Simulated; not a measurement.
# Cr2, PBE: a self-consistent calculation at fixed positions

Program: an electronic-structure code (development build), plane waves with its own PAW datasets. The cell is a known structure type with other elements put in, at an estimated volume. It was generated, and needn't be a real material.

## Input

Lengths are in Å, energies in eV and positions fractional. Keys for the starting density, mixing and convergence are left out.

```yaml
crystal:
  lattice:
    - [2.55881725, 0.11810756, 0.12870855]
    - [-1.34552305, 2.13184699, 0.08666555]
    - [-0.12511749, 0.03426842, 4.06147495]
  atoms:
    - { symbol: Cr, position: [0.360372531, 0.714140824, 0.244909138], spin: 1.94, spin_axis: [0.0, 0.0, 1.0] }
    - { symbol: Cr, position: [0.611484281, 0.286440347, 0.757040666], spin: 1.94, spin_axis: [0.61371, 0.0, 0.78953] }
kpoints:
  mp_grid: { grid: [8, 8, 5], shift: [0.0, 0.5, 0.0] }
magnetization:
  noncollinear: true
  spin_orbit: false
scf:
  occupations: { method: fermi_dirac, width: 0.087 }
hamiltonian:
  pseudopotentials: { kind: paw }
  xc: pbe
basis:
  ecutwfc: 420
```

## Result

The moments were held by a constraint that the input above leaves out: spin_locking {"lock_directions": true}.

- Free energy: -6754.6394 eV per cell, -3377.3197 eV per atom (its zero depends on the PAW datasets)
- Energy extrapolated to zero smearing: -6754.5997 eV per cell
- Valence electrons: 28
- k-points at the start of the run: 160
- Spin: spinor wavefunctions, with every site's spin moment under 0.01 μB

Electrons near each atom are the smooth valence density's integral over a sphere (radii in Å: Cr 1.40). The spheres may overlap, only waves up to 11 Å⁻¹ are summed, and the values aren't ionic charges.

| Atom | Electrons |
|---|---|
| Cr 1 | 14.08 |
| Cr 2 | 14.08 |

Long-wave Fourier components of the smooth valence density, as its integral over the cell times exp(-iG·r), in electrons:

| h k l | d, Å | Re | Im |
|---|---|---|---|
| 0 0 1 | 4.051 | 0.85 | -0.01 |
| 1 0 0 | 2.230 | -10.4 | -0.92 |
| 1 -1 0 | 2.196 | -7.71 | -0.70 |
| 0 1 0 | 2.190 | -3.24 | 0.01 |
| 0 0 2 | 2.025 | -13.2 | 0.16 |
| 1 0 1 | 2.001 | -9.64 | -0.80 |
| 0 1 1 | 1.992 | 12.6 | -0.10 |
| 1 -1 -1 | 1.949 | -11.0 | -1.06 |
| 1 -1 1 | 1.912 | 10.2 | 0.86 |
| 1 0 -1 | 1.909 | 8.41 | 0.80 |
| 0 1 -1 | 1.867 | -11.8 | -0.05 |
| 0 1 2 | 1.548 | 2.82 | -0.04 |
| 1 0 2 | 1.542 | 6.01 | 0.46 |
| 1 -1 -2 | 1.506 | 4.16 | 0.43 |
